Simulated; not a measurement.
# Pb3Sr2, r2SCAN: a self-consistent calculation at fixed positions

Program: an electronic-structure code (development build), plane waves with its own PAW datasets. The cell is a crystal's, with a point defect. It was generated, and needn't be a real material.

## Input

Lengths are in Å, energies in eV and positions fractional. Keys for the starting density, mixing and convergence are left out.

```yaml
crystal:
  lattice:
    - [-2.545654, 4.059558, 4.465957]
    - [5.154627, -0.002037, 0.038727]
    - [2.542476, 3.891319, -4.314959]
  atoms:
    - { symbol: Pb, position: [0.218446, 0.141395, 0.890438] }
    - { symbol: Pb, position: [0.600314, 0.157441, 0.271733] }
    - { symbol: Pb, position: [0.389284, 0.82714, 0.724591] }
    - { symbol: Sr, position: [0.799719, 0.533788, 0.703764] }
    - { symbol: Sr, position: [0.201416, 0.456333, 0.298235] }
kpoints:
  mp_grid: { grid: [3, 4, 3], shift: [0.5, 0.0, 0.5] }
magnetization:
  spin_polarized: false
scf:
  occupations: { method: gaussian, width: 0.0297 }
  lower_state_search: "off"
hamiltonian:
  pseudopotentials: { kind: paw }
  xc: r2scan
basis:
  ecutwfc: 500
```

## Result

- Free energy: -42874.9119 eV per cell, -8574.9824 eV per atom (its zero depends on the PAW datasets)
- Energy extrapolated to zero smearing: -42874.9117 eV per cell
- Valence electrons: 62
- k-points at the start of the run: 19
- Spin: not polarised

Electrons near each atom are the smooth valence density's integral over a sphere (radii in Å: Pb 1.40, Sr 1.40). The spheres may overlap, only waves up to 11 Å⁻¹ are summed, and the values aren't ionic charges.

| Atom | Electrons |
|---|---|
| Pb 1 | 12.16 |
| Pb 2 | 12.10 |
| Pb 3 | 12.15 |
| Sr 4 | 7.97 |
| Sr 5 | 8.00 |

Long-wave Fourier components of the smooth valence density, as the integral over the cell of the density times exp(-iG·r), in electrons:

| h k l | d, Å | Re | Im |
|---|---|---|---|
| 1 0 0 | 6.016 | -11.6 | -12.1 |
| 0 0 1 | 5.794 | 1.06 | 7.29 |
| 0 1 0 | 4.479 | 4.29 | -7.81 |
| 1 -1 -1 | 4.420 | 2.10 | -9.32 |
| 1 0 -1 | 4.407 | -4.21 | -9.20 |
| 1 -1 0 | 4.327 | -10.6 | -4.32 |
| 0 1 1 | 4.322 | -8.03 | -3.04 |
| 1 0 1 | 3.973 | 9.38 | -5.17 |
| 1 1 0 | 3.138 | -8.01 | -6.02 |
| 2 -1 -1 | 3.100 | -10.2 | -4.17 |
| 0 1 -1 | 3.075 | 16.8 | -6.98 |
| 1 -1 -2 | 3.036 | 15.5 | -7.83 |
| 2 0 0 | 3.008 | -10.9 | -2.79 |
| 1 1 1 | 2.999 | 23.1 | -5.97 |

This state isn't known to be the ground state.
